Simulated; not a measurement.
# Zr4Mo8, r2SCAN: a self-consistent calculation at fixed positions

Program: an electronic-structure code (development build), plane waves with its own PAW datasets. The cell is strained, with displaced atoms. It was generated, and needn't be a real material.

## Input

Lengths are in Å, energies in eV and positions fractional. Keys for the starting density, mixing and convergence are left out.

```yaml
crystal:
  lattice:
    - [-3.815789, 7.5189, 3.777812]
    - [3.756193, -0.041312, 3.800841]
    - [3.709985, 3.704101, 0.004895]
  atoms:
    - { symbol: Zr, position: [0.988285, 0.971202, 0.029783] }
    - { symbol: Zr, position: [0.513321, 0.502572, 0.96252] }
    - { symbol: Zr, position: [0.119171, 0.395602, 0.266016] }
    - { symbol: Zr, position: [0.611859, 0.871858, 0.25639] }
    - { symbol: Mo, position: [0.304648, 0.942535, 0.607584] }
    - { symbol: Mo, position: [0.822955, 0.446075, 0.596035] }
    - { symbol: Mo, position: [0.069767, 0.653151, 0.64287] }
    - { symbol: Mo, position: [0.553013, 0.177466, 0.626619] }
    - { symbol: Mo, position: [0.319044, 0.962496, 0.07735] }
    - { symbol: Mo, position: [0.814468, 0.417945, 0.145889] }
    - { symbol: Mo, position: [0.301971, 0.436377, 0.640089] }
    - { symbol: Mo, position: [0.796296, 0.961442, 0.626507] }
kpoints:
  mp_grid: { grid: [2, 4, 4], shift: [0.5, 0.5, 0.0] }
magnetization:
  spin_polarized: false
scf:
  occupations: { method: fermi_dirac }
  lower_state_search: "off"
hamiltonian:
  pseudopotentials: { kind: paw }
  xc: r2scan
basis:
  ecutwfc: 500
```

## Result

- Free energy: -56520.4114 eV per cell, -4710.0343 eV per atom (its zero depends on the PAW datasets)
- Energy extrapolated to zero smearing: -56520.2802 eV per cell
- Valence electrons: 160
- k-points at the start of the run: 16
- Spin: not polarised

Electrons near each atom are the smooth valence density's integral over a sphere (radii in Å: Zr 1.40, Mo 1.40). The spheres may overlap, only waves up to 11 Å⁻¹ are summed, and the values aren't ionic charges.

| Atom | Electrons |
|---|---|
| Zr 1 | 10.02 |
| Zr 2 | 10.02 |
| Zr 3 | 10.06 |
| Zr 4 | 10.02 |
| Mo 5 | 12.97 |
| Mo 6 | 13.03 |
| Mo 7 | 12.98 |
| Mo 8 | 13.06 |
| Mo 9 | 13.04 |
| Mo 10 | 13.02 |
| Mo 11 | 13.05 |
| Mo 12 | 12.99 |

Long-wave Fourier components of the smooth valence density, as the integral over the cell of the density times exp(-iG·r), in electrons:

| h k l | d, Å | Re | Im |
|---|---|---|---|
| 1 0 0 | 8.726 | -0.25 | -0.21 |
| 0 1 0 | 4.580 | -0.87 | -2.35 |
| 0 1 1 | 4.503 | 3.19 | 1.73 |
| 1 0 1 | 4.494 | 3.62 | -5.50 |
| 1 -1 0 | 4.381 | -18.5 | -10.3 |
| 2 0 0 | 4.363 | -11.9 | 11.2 |
| 1 1 1 | 4.316 | -11.8 | -11.0 |
| 0 0 1 | 4.309 | -13.6 | 14.0 |
| 1 1 0 | 3.793 | -5.07 | 1.14 |
| 1 -1 -1 | 3.747 | 5.53 | -4.02 |
| 2 0 1 | 3.741 | 4.99 | -0.69 |
| 2 -1 0 | 3.475 | -6.30 | 1.49 |
| 2 1 1 | 3.444 | 1.39 | 0.81 |
| 1 0 -1 | 3.441 | -5.90 | 2.29 |

This state isn't known to be the ground state.
